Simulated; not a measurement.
# Fe12Yb, PBE: a self-consistent calculation at fixed positions

Program: an electronic-structure code (development build), plane waves with its own PAW datasets. The cell is a known structure type with other elements put in, then strained and with its atoms displaced. It was generated, and needn't be a real material.

## Input

Lengths are in Å, energies in eV and positions fractional. Keys for the starting density, mixing and convergence are left out.

```yaml
crystal:
  lattice:
    - [-0.090285, -0.034515, 4.709449]
    - [4.057342, -4.112263, 2.303933]
    - [4.290585, 4.25522, -2.468382]
  atoms:
    - { symbol: Fe, position: [0.47997, 0.808599, 0.76378] }
    - { symbol: Fe, position: [0.275184, 0.213966, 0.767173] }
    - { symbol: Fe, position: [0.490297, 0.207235, 0.229575] }
    - { symbol: Fe, position: [0.75379, 0.76774, 0.228431] }
    - { symbol: Fe, position: [0.481595, 0.022656, 0.510075] }
    - { symbol: Fe, position: [0.532363, 0.515172, 0.001558] }
    - { symbol: Fe, position: [0.00547, 0.995404, 0.490071] }
    - { symbol: Fe, position: [0.020002, 0.490929, 0.022943] }
    - { symbol: Yb, position: [0.005133, 0.003616, 0.00211] }
    - { symbol: Fe, position: [0.986897, 0.363664, 0.361156] }
    - { symbol: Fe, position: [0.341462, 0.650434, 0.355133] }
    - { symbol: Fe, position: [0.011024, 0.671622, 0.664601] }
    - { symbol: Fe, position: [0.658453, 0.333511, 0.636112] }
kpoints:
  mp_grid: { grid: [5, 3, 3], shift: [0.5, 0.5, 0.0] }
magnetization:
  spin_polarized: false
scf:
  occupations: { method: fermi_dirac }
  lower_state_search: "off"
hamiltonian:
  pseudopotentials: { kind: paw }
  xc: pbe
basis:
  ecutwfc: 420
```

## Result

- Free energy: -67556.5404 eV per cell, -5196.6570 eV per atom (its zero depends on the PAW datasets)
- Energy extrapolated to zero smearing: -67556.0003 eV per cell
- Valence electrons: 216
- k-points at the start of the run: 23
- Spin: not polarised

Electrons near each atom are the smooth valence density's integral over a sphere (radii in Å: Fe 1.40, Yb 1.40). The spheres may overlap, only waves up to 11 Å⁻¹ are summed, and the values aren't ionic charges.

| Atom | Electrons |
|---|---|
| Fe 1 | 16.11 |
| Fe 2 | 16.07 |
| Fe 3 | 16.01 |
| Fe 4 | 16.14 |
| Fe 5 | 16.46 |
| Fe 6 | 16.15 |
| Fe 7 | 16.50 |
| Fe 8 | 16.20 |
| Yb 9 | 22.18 |
| Fe 10 | 15.86 |
| Fe 11 | 15.83 |
| Fe 12 | 15.76 |
| Fe 13 | 15.83 |

Long-wave Fourier components of the smooth valence density, as its integral over the cell times exp(-iG·r), in electrons:

| h k l | d, Å | Re | Im |
|---|---|---|---|
| 0 0 1 | 5.995 | -7.31 | -1.54 |
| 0 1 0 | 5.796 | 3.09 | -0.72 |
| 0 1 1 | 4.170 | -13.8 | 9.78 |
| 1 0 -1 | 4.168 | -1.24 | 6.42 |
| 0 1 -1 | 4.164 | -14.5 | -4.15 |
| 1 1 -1 | 4.122 | -3.67 | -5.53 |
| 1 0 0 | 4.073 | 3.32 | -3.73 |
| 1 1 0 | 4.033 | -1.98 | -0.47 |
| 1 0 -2 | 3.008 | 12.6 | 0.85 |
| 0 0 2 | 2.998 | 5.08 | -4.57 |
| 1 1 -2 | 2.990 | 20.0 | -10.9 |
| 1 -1 -1 | 2.938 | 17.2 | 6.87 |
| 1 -1 0 | 2.904 | 7.29 | -8.49 |
| 1 0 1 | 2.904 | 17.9 | -2.30 |

This state isn't known to be the ground state.
